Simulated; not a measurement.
# HoTl3, r2SCAN0: a self-consistent calculation at fixed positions

Program: an electronic-structure code (development build), plane waves with its own PAW datasets. The cell is a known structure type with other elements put in, at an estimated volume. It was generated, and needn't be a real material.

## Input

Lengths are in Å, energies in eV and positions fractional. Keys for the starting density, mixing and convergence are left out.

```yaml
crystal:
  lattice:
    - [4.723159, 0.0, 0.0]
    - [0.0, 4.723159, 0.0]
    - [0.0, 0.0, 4.723159]
  atoms:
    - { symbol: Ho, position: [0.0, 0.0, 0.0] }
    - { symbol: Tl, position: [0.0, 0.5, 0.5] }
    - { symbol: Tl, position: [0.5, 0.0, 0.5] }
    - { symbol: Tl, position: [0.5, 0.5, 0.0] }
kpoints:
  mp_grid: { grid: [2, 2, 2], shift: [0, 0, 0] }
magnetization:
  spin_polarized: false
scf:
  occupations: { method: fermi_dirac }
hamiltonian:
  pseudopotentials: { kind: paw }
  xc: r2scan0
basis:
  ecutwfc: 500
```

## Result

The hybrid ran on the mesh above. Its free energy and density were then corrected to a 4×4×4 mesh, by adding the change that an r2SCAN run showed between the two meshes.

- Free energy: -45691.5468 eV per cell, -11422.8867 eV per atom (its zero depends on the PAW datasets)
- Valence electrons: 60
- Spin: not polarised

Electrons near each atom are the smooth valence density's integral over a sphere (radii in Å: Ho 1.40, Tl 1.40). The spheres may overlap, only waves up to 11 Å⁻¹ are summed, and the values aren't ionic charges.

| Atom | Electrons |
|---|---|
| Ho 1 | 18.66 |
| Tl 2 | 11.34 |
| Tl 3 | 11.36 |
| Tl 4 | 11.34 |

Long-wave Fourier components of the smooth valence density, as its integral over the cell times exp(-iG·r), in electrons:

| h k l | d, Å | Re | Im |
|---|---|---|---|
| 0 0 1 | 4.723 | 7.09 | 0.00 |
| 0 1 0 | 4.723 | 7.10 | 0.00 |
| 1 0 0 | 4.723 | 7.09 | 0.00 |
| 0 1 1 | 3.340 | 6.47 | 0.00 |
| 0 1 -1 | 3.340 | 6.47 | 0.00 |
| 1 0 1 | 3.340 | 6.47 | 0.00 |
| 1 0 -1 | 3.340 | 6.54 | 0.00 |
| 1 1 0 | 3.340 | 6.47 | 0.00 |
| 1 -1 0 | 3.340 | 6.47 | 0.00 |
| 1 1 1 | 2.727 | 31.0 | 0.00 |
| 1 1 -1 | 2.727 | 31.0 | 0.00 |
| 1 -1 1 | 2.727 | 31.0 | 0.00 |
| 1 -1 -1 | 2.727 | 31.0 | 0.00 |
| 0 0 2 | 2.362 | 26.1 | 0.00 |

A later search on this cell and these settings reached a lower state, so the state above isn't the ground state.
